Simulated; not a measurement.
# Nb2S2C, a composed functional: a self-consistent calculation at fixed positions

Program: an electronic-structure code (development build), plane waves with its own PAW datasets. The cell matches entry 1532143 of the Crystallography Open Database, at 0.998 times its volume per atom.

## Input

Lengths are in Å, energies in eV and positions fractional. Keys for the starting density, mixing and convergence are left out.

```yaml
crystal:
  lattice:
    - [1.635659, 2.833038, 0.0]
    - [-1.635659, 2.833038, 0.0]
    - [0.0, -1.888692, 8.481379]
  atoms:
    - { symbol: Nb, position: [0.374, 0.374, 0.122] }
    - { symbol: Nb, position: [0.626, 0.626, 0.878] }
    - { symbol: S, position: [0.23, 0.23, 0.69] }
    - { symbol: S, position: [0.77, 0.77, 0.31] }
    - { symbol: C, position: [0.0, 0.0, 0.0] }
kpoints:
  mp_grid: { grid: [4, 4, 1], shift: [0, 0, 0] }
magnetization:
  spin_polarized: false
scf:
  occupations: { method: fermi_dirac }
hamiltonian:
  pseudopotentials: { kind: paw }
  xc: { exchange: pbesol, correlation: pbesol, exx: { coeff: 0.32 } }
basis:
  ecutwfc: 420
```

## Result

The hybrid ran on the mesh above. Its free energy and density were then corrected to a 6×6×2 mesh, by adding the change that a PBEsol run showed between the two meshes.

- Free energy: -11073.8180 eV per cell, -2214.7636 eV per atom (its zero depends on the PAW datasets)
- Valence electrons: 42
- k-points at the start of the run: 7
- Spin: not polarised

Electrons near each atom are the smooth valence density's integral over a sphere (radii in Å: Nb 1.40, S 1.32, C 1.06). The spheres may overlap, only waves up to 11 Å⁻¹ are summed, and the values aren't ionic charges.

| Atom | Electrons |
|---|---|
| Nb 1 | 11.84 |
| Nb 2 | 11.84 |
| S 3 | 5.44 |
| S 4 | 5.44 |
| C 5 | 4.24 |

Long-wave Fourier components of the smooth valence density, as its integral over the cell times exp(-iG·r), in electrons:

| h k l | d, Å | Re | Im |
|---|---|---|---|
| 0 0 1 | 8.481 | 16.7 | 0.00 |
| 0 0 2 | 4.241 | -1.93 | 0.00 |
| 0 0 3 | 2.827 | -1.91 | 0.00 |
| 1 1 -1 | 2.816 | -5.97 | 0.00 |
| 0 1 0 | 2.816 | -5.96 | 0.00 |
| 1 0 0 | 2.816 | -5.96 | 0.00 |
| 1 1 0 | 2.765 | -2.35 | 0.00 |
| 0 1 -1 | 2.765 | -2.32 | 0.00 |
| 1 0 -1 | 2.765 | -2.32 | 0.00 |
| 1 1 -2 | 2.588 | -5.71 | 0.00 |
| 0 1 1 | 2.588 | -5.74 | 0.00 |
| 1 0 1 | 2.588 | -5.74 | 0.00 |
| 1 1 1 | 2.475 | 11.0 | 0.00 |
| 0 1 -2 | 2.475 | 11.0 | 0.00 |

This state isn't known to be the ground state.
